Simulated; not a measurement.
# O4Li2Cr2, r2SCAN +U: a self-consistent calculation at fixed positions

Program: an electronic-structure code (development build), plane waves with its own PAW datasets. The cell matches entry 1532839 of the Crystallography Open Database, at 1.031 times its volume per atom.

## Input

Lengths are in Å, energies in eV and positions fractional. Keys for the starting density, mixing and convergence are left out.

```yaml
crystal:
  lattice:
    - [2.930781, 0.0, 0.0]
    - [-2.930782, 5.076262, 0.0]
    - [0.0, -1.692084, 4.859753]
  atoms:
    - { symbol: O, position: [0.2416, 0.2416, 0.7248], spin: 0.0 }
    - { symbol: O, position: [0.2416, 0.7416, 0.7248], spin: 0.0 }
    - { symbol: O, position: [0.7584, 0.2584, 0.2752], spin: 0.0 }
    - { symbol: O, position: [0.7584, 0.7584, 0.2752], spin: 0.0 }
    - { symbol: Li, position: [0.0, 0.0, 0.0], spin: 0.0 }
    - { symbol: Li, position: [0.0, 0.5, 0.0], spin: 0.0 }
    - { symbol: Cr, position: [0.5, 0.0, 0.5], spin: 3.0 }
    - { symbol: Cr, position: [0.5, 0.5, 0.5], spin: -3.0 }
kpoints:
  mp_grid: { grid: [7, 4, 4], shift: [0.0, 0.5, 0.5] }
magnetization:
  spin_polarized: true
scf:
  occupations: { method: fermi_dirac }
hamiltonian:
  pseudopotentials: { kind: paw }
  xc: r2scan
  hubbard:
    projectors: all-electron-ortho-atomic
    sites: [{ species: Cr, l: d, u_eff: 6.95 }]
    double_counting: amf
basis:
  ecutwfc: 500
```

## Result

- Free energy: -9465.6976 eV per cell, -1183.2122 eV per atom (its zero depends on the PAW datasets)
- Energy extrapolated to zero smearing: -9465.6976 eV per cell
- Valence electrons: 58
- k-points at the start of the run: 56
- Spin: collinear
- Total spin moment of the cell: about 0.0 μB

Electrons near each atom are the smooth valence density's integral over a sphere (radii in Å: O 0.95, Li 1.40, Cr 1.40). The spheres may overlap, only waves up to 11 Å⁻¹ are summed, and the values aren't ionic charges. The spin moments are the program's own, from other spheres that don't overlap.

| Atom | Electrons | Spin moment, μB |
|---|---|---|
| O 1 | 5.80 | -0.03 |
| O 2 | 5.80 | 0.03 |
| O 3 | 5.80 | 0.03 |
| O 4 | 5.80 | -0.03 |
| Li 5 | 3.19 | 0.00 |
| Li 6 | 3.19 | 0.00 |
| Cr 7 | 13.95 | 0.68 |
| Cr 8 | 13.95 | -0.68 |

Long-wave Fourier components of the smooth valence density, as its integral over the cell times exp(-iG·r), in electrons:

| h k l | d, Å | Re | Im |
|---|---|---|---|
| 0 0 1 | 4.860 | -21.9 | 0.00 |
| 1 0 0 | 2.501 | -12.0 | 0.00 |
| 1 -2 0 | 2.501 | -12.0 | 0.00 |
| 0 2 -1 | 2.501 | -12.0 | 0.00 |
| 0 0 2 | 2.430 | 4.62 | 0.00 |
| 0 2 0 | 2.397 | 3.91 | 0.00 |
| 1 0 -1 | 2.397 | 3.89 | 0.00 |
| 1 -2 1 | 2.397 | 3.89 | 0.00 |
| 1 0 1 | 2.083 | 29.5 | 0.00 |
| 1 -2 -1 | 2.083 | 29.5 | 0.00 |
| 0 2 -2 | 2.083 | 29.5 | 0.00 |
| 0 2 1 | 1.914 | -6.72 | 0.00 |
| 1 0 -2 | 1.914 | -6.70 | 0.00 |
| 1 -2 2 | 1.914 | -6.70 | 0.00 |

This state isn't known to be the ground state.
